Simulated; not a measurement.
# PbTlS2Hg, r2SCAN: a self-consistent calculation at fixed positions

Program: an electronic-structure code (development build), plane waves with its own PAW datasets. The cell is a crystal's, with a point defect. It was generated, and needn't be a real material.

## Input

Lengths are in Å, energies in eV and positions fractional. Keys for the starting density, mixing and convergence are left out.

```yaml
crystal:
  lattice:
    - [2.032934, 3.530516, 0.001328]
    - [-2.03296, 3.530531, 0.002738]
    - [-0.002634, 0.004385, 7.612985]
  atoms:
    - { symbol: Pb, position: [0.035522, 0.990487, 0.995326] }
    - { symbol: Tl, position: [0.028911, 0.983925, 0.4834] }
    - { symbol: S, position: [0.331906, 0.338746, 0.239539] }
    - { symbol: S, position: [0.636867, 0.69293, 0.762931] }
    - { symbol: Hg, position: [0.298063, 0.336875, 0.810305] }
kpoints:
  mp_grid: { grid: [5, 5, 3], shift: [0.0, 0.0, 0.5] }
magnetization:
  spin_polarized: false
scf:
  occupations: { method: gaussian, width: 0.0391 }
  lower_state_search: "off"
hamiltonian:
  pseudopotentials: { kind: paw }
  xc: r2scan
basis:
  ecutwfc: 500
```

## Result

- Free energy: -39016.7026 eV per cell, -7803.3405 eV per atom (its zero depends on the PAW datasets)
- Energy extrapolated to zero smearing: -39016.7018 eV per cell
- Valence electrons: 59
- k-points at the start of the run: 38
- Spin: not polarised

Electrons near each atom are the smooth valence density's integral over a sphere (radii in Å: Pb 1.40, Tl 1.40, S 1.32, Hg 1.40). The spheres may overlap, only waves up to 11 Å⁻¹ are summed, and the values aren't ionic charges.

| Atom | Electrons |
|---|---|
| Pb 1 | 12.16 |
| Tl 2 | 11.25 |
| S 3 | 5.21 |
| S 4 | 5.70 |
| Hg 5 | 19.13 |

Long-wave Fourier components of the smooth valence density, as its integral over the cell times exp(-iG·r), in electrons:

| h k l | d, Å | Re | Im |
|---|---|---|---|
| 0 0 1 | 7.613 | 8.47 | 16.1 |
| 0 0 2 | 3.807 | -0.33 | 12.5 |
| 1 1 0 | 3.530 | 4.10 | 8.52 |
| 0 1 0 | 3.523 | 6.42 | -10.4 |
| 1 0 0 | 3.523 | 8.40 | -17.1 |
| 1 1 1 | 3.204 | -6.96 | -5.61 |
| 1 1 -1 | 3.201 | 1.09 | 11.5 |
| 0 1 1 | 3.199 | 3.13 | -10.7 |
| 1 0 -1 | 3.198 | -8.00 | -0.50 |
| 1 0 1 | 3.198 | 5.65 | -9.66 |
| 0 1 -1 | 3.196 | -7.37 | 1.89 |
| 1 1 2 | 2.590 | 14.1 | -10.8 |
| 0 1 2 | 2.587 | 23.5 | 5.14 |
| 1 1 -2 | 2.587 | 23.9 | -3.89 |

This state isn't known to be the ground state.
